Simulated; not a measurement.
# ClLuO4Bi2, a composed functional: a self-consistent calculation at fixed positions

Program: an electronic-structure code (development build), plane waves with its own PAW datasets. The cell is strained, with displaced atoms. It was generated, and needn't be a real material.

## Input

Lengths are in Å, energies in eV and positions fractional. Keys for the starting density, mixing and convergence are left out.

```yaml
crystal:
  lattice:
    - [3.879115, -0.127121, 0.11334]
    - [-0.127121, 3.907703, -0.058501]
    - [0.26254, -0.13551, 8.732588]
  atoms:
    - { symbol: Cl, position: [0.971344, 0.989512, 0.507377] }
    - { symbol: Lu, position: [0.960559, 0.976778, 0.983074] }
    - { symbol: O, position: [0.496724, 0.992239, 0.854621] }
    - { symbol: O, position: [0.978101, 0.470213, 0.846512] }
    - { symbol: O, position: [0.532043, 0.027154, 0.127661] }
    - { symbol: O, position: [0.024882, 0.467931, 0.168597] }
    - { symbol: Bi, position: [0.466552, 0.526666, 0.734633] }
    - { symbol: Bi, position: [0.486964, 0.470889, 0.266489] }
kpoints:
  mp_grid: { grid: [3, 3, 1], shift: [0, 0, 0] }
magnetization:
  spin_polarized: false
scf:
  occupations: { method: methfessel_paxton, width: 0.2287 }
hamiltonian:
  pseudopotentials: { kind: paw }
  xc:
    exchange: pbe
    correlation: pbe
    exx: { coeff: 0.39, omega: 0.254 }
basis:
  ecutwfc: 420
```

## Result

The hybrid ran on the mesh above. Its free energy and density were then corrected to a 5×5×2 mesh, by adding the change that a PBE run showed between the two meshes.

- Free energy: -42890.3743 eV per cell, -5361.2968 eV per atom (its zero depends on the PAW datasets)
- Valence electrons: 86
- k-points at the start of the run: 5
- Spin: not polarised

Electrons near each atom are the smooth valence density's integral over a sphere (radii in Å: Cl 1.28, Lu 1.40, O 0.95, Bi 1.40). The spheres may overlap, only waves up to 11 Å⁻¹ are summed, and the values aren't ionic charges.

| Atom | Electrons |
|---|---|
| Cl 1 | 6.22 |
| Lu 2 | 23.08 |
| O 3 | 5.83 |
| O 4 | 5.82 |
| O 5 | 5.82 |
| O 6 | 5.80 |
| Bi 7 | 12.81 |
| Bi 8 | 12.83 |

Long-wave Fourier components of the smooth valence density, as its integral over the cell times exp(-iG·r), in electrons:

| h k l | d, Å | Re | Im |
|---|---|---|---|
| 0 0 1 | 8.719 | 28.0 | 2.88 |
| 0 0 2 | 4.359 | -1.81 | 4.18 |
| 0 1 0 | 3.900 | 4.95 | 0.36 |
| 1 0 0 | 3.868 | 4.34 | 3.66 |
| 1 0 1 | 3.614 | 14.8 | 6.29 |
| 0 1 -1 | 3.598 | 21.8 | -1.85 |
| 0 1 1 | 3.524 | 13.0 | 3.79 |
| 1 0 -1 | 3.462 | 14.2 | 3.03 |
| 1 0 2 | 2.980 | 30.9 | 10.5 |
| 0 1 -2 | 2.947 | 38.4 | 0.85 |
| 0 0 3 | 2.906 | 1.07 | 5.74 |
| 0 1 2 | 2.868 | 35.5 | 6.04 |
| 1 -1 0 | 2.839 | 16.6 | 6.08 |
| 1 0 -2 | 2.814 | 31.7 | 3.30 |

This state isn't known to be the ground state.
